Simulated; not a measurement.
# W2Te2Co2, a composed functional: a self-consistent calculation at fixed positions

Program: an electronic-structure code (development build), plane waves with its own PAW datasets. The cell is a known structure type with other elements put in, at an estimated volume. It was generated, and needn't be a real material.

## Input

Lengths are in Å, energies in eV and positions fractional. Keys for the starting density, mixing and convergence are left out.

```yaml
crystal:
  lattice:
    - [5.260113, 0.0, 0.0]
    - [0.0, 5.068296, 0.0]
    - [0.0, 0.0, 8.871726]
  atoms:
    - { symbol: W, position: [0.0, 0.0, 0.5498] }
    - { symbol: W, position: [0.5, 0.5, 0.4502] }
    - { symbol: Te, position: [0.0, 0.0, 0.0127] }
    - { symbol: Te, position: [0.5, 0.5, 0.9873] }
    - { symbol: Co, position: [0.0, 0.5, 0.2725] }
    - { symbol: Co, position: [0.5, 0.0, 0.7275] }
kpoints:
  mp_grid: { grid: [2, 2, 1], shift: [0, 0, 0] }
magnetization:
  spin_polarized: false
scf:
  occupations: { method: fermi_dirac }
hamiltonian:
  pseudopotentials: { kind: paw }
  xc: { preset: r2scan0, exx: 0.373 }
basis:
  ecutwfc: 500
```

## Result

The hybrid ran on the mesh above. Its free energy and density were then corrected to a 4×4×2 mesh, by adding the change that an r2SCAN run showed between the two meshes.

- Free energy: -45003.2146 eV per cell, -7500.5358 eV per atom (its zero depends on the PAW datasets)
- Valence electrons: 94
- k-points at the start of the run: 4
- Spin: not polarised

Electrons near each atom are the smooth valence density's integral over a sphere (radii in Å: W 1.40, Te 1.40, Co 1.39). The spheres may overlap, only waves up to 11 Å⁻¹ are summed, and the values aren't ionic charges.

| Atom | Electrons |
|---|---|
| W 1 | 11.58 |
| W 2 | 11.58 |
| Te 3 | 13.79 |
| Te 4 | 13.79 |
| Co 5 | 15.78 |
| Co 6 | 15.78 |

Long-wave Fourier components of the smooth valence density, as its integral over the cell times exp(-iG·r), in electrons:

| h k l | d, Å | Re | Im |
|---|---|---|---|
| 0 0 1 | 8.872 | 0.85 | 0.00 |
| 1 0 1 | 4.525 | 0.00 | -24.6 |
| 1 0 -1 | 4.525 | 0.00 | 24.6 |
| 0 0 2 | 4.436 | 12.2 | 0.00 |
| 0 1 1 | 4.401 | 0.00 | 32.8 |
| 0 1 -1 | 4.401 | 0.00 | -32.8 |
| 1 1 0 | 3.650 | 11.7 | 0.00 |
| 1 -1 0 | 3.650 | 11.7 | 0.00 |
| 1 0 2 | 3.391 | 0.00 | -4.95 |
| 1 0 -2 | 3.391 | 0.00 | 4.95 |
| 1 1 1 | 3.375 | 8.94 | 0.00 |
| 1 1 -1 | 3.375 | 8.94 | 0.00 |
| 1 -1 1 | 3.375 | 8.94 | 0.00 |
| 1 -1 -1 | 3.375 | 8.94 | 0.00 |

This state isn't known to be the ground state.
